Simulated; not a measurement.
# Ru7Zr4Co, a composed functional: a self-consistent calculation at fixed positions

Program: an electronic-structure code (development build), plane waves with its own PAW datasets. The cell is a crystal's, with a point defect. It was generated, and needn't be a real material.

## Input

Lengths are in Å, energies in eV and positions fractional. Keys for the starting density, mixing and convergence are left out.

```yaml
crystal:
  lattice:
    - [5.122897, 0.035585, -0.021819]
    - [-2.530631, 4.418712, 0.01193]
    - [-0.03585, 0.001936, 8.357695]
  atoms:
    - { symbol: Ru, position: [0.864018, 0.662813, 0.257374] }
    - { symbol: Ru, position: [0.175085, 0.837174, 0.74635] }
    - { symbol: Ru, position: [0.350354, 0.170952, 0.259648] }
    - { symbol: Ru, position: [0.178749, 0.343949, 0.75344] }
    - { symbol: Ru, position: [0.824357, 0.150401, 0.24626] }
    - { symbol: Ru, position: [0.681217, 0.848492, 0.751507] }
    - { symbol: Zr, position: [0.312862, 0.648637, 0.048157] }
    - { symbol: Zr, position: [0.655464, 0.320524, 0.55081] }
    - { symbol: Zr, position: [0.323436, 0.628022, 0.431899] }
    - { symbol: Zr, position: [0.682487, 0.351473, 0.951484] }
    - { symbol: Co, position: [0.992901, 0.988021, 0.008283] }
    - { symbol: Ru, position: [0.984597, 0.989198, 0.513844] }
kpoints:
  mp_grid: { grid: [4, 4, 2], shift: [0.5, 0.5, 0.0] }
magnetization:
  spin_polarized: false
scf:
  occupations: { method: gaussian, width: 0.0148 }
  lower_state_search: "off"
hamiltonian:
  pseudopotentials: { kind: paw }
  xc: { exchange: r2scan, correlation: pbe }
basis:
  ecutwfc: 500
```

## Result

- Free energy: -63142.5123 eV per cell, -5261.8760 eV per atom (its zero depends on the PAW datasets)
- Energy extrapolated to zero smearing: -63142.5117 eV per cell
- Valence electrons: 177
- k-points at the start of the run: 16
- Spin: not polarised

Electrons near each atom are the smooth valence density's integral over a sphere (radii in Å: Ru 1.40, Zr 1.40, Co 1.39). The spheres may overlap, only waves up to 11 Å⁻¹ are summed, and the values aren't ionic charges.

| Atom | Electrons |
|---|---|
| Ru 1 | 15.53 |
| Ru 2 | 15.50 |
| Ru 3 | 15.49 |
| Ru 4 | 15.49 |
| Ru 5 | 15.51 |
| Ru 6 | 15.52 |
| Zr 7 | 10.06 |
| Zr 8 | 10.10 |
| Zr 9 | 10.09 |
| Zr 10 | 10.05 |
| Co 11 | 16.94 |
| Ru 12 | 15.60 |

Long-wave Fourier components of the smooth valence density, as its integral over the cell times exp(-iG·r), in electrons:

| h k l | d, Å | Re | Im |
|---|---|---|---|
| 0 0 1 | 8.357 | 0.82 | -0.59 |
| 1 0 0 | 4.463 | 24.4 | 0.63 |
| 0 1 0 | 4.436 | 21.4 | 0.41 |
| 1 -1 0 | 4.410 | 21.1 | -0.67 |
| 0 0 2 | 4.179 | -21.7 | -0.03 |
| 1 0 -1 | 3.949 | -7.25 | 0.47 |
| 1 0 1 | 3.925 | 15.1 | -0.17 |
| 0 1 1 | 3.919 | -10.0 | 2.95 |
| 0 1 -1 | 3.917 | 13.1 | -0.08 |
| 1 -1 -1 | 3.912 | 13.6 | -1.89 |
| 1 -1 1 | 3.888 | -11.8 | 3.41 |
| 1 0 -2 | 3.061 | 2.80 | 5.92 |
| 1 -1 -2 | 3.045 | 6.35 | 1.30 |
| 0 1 2 | 3.043 | 0.80 | -5.16 |

This state isn't known to be the ground state.
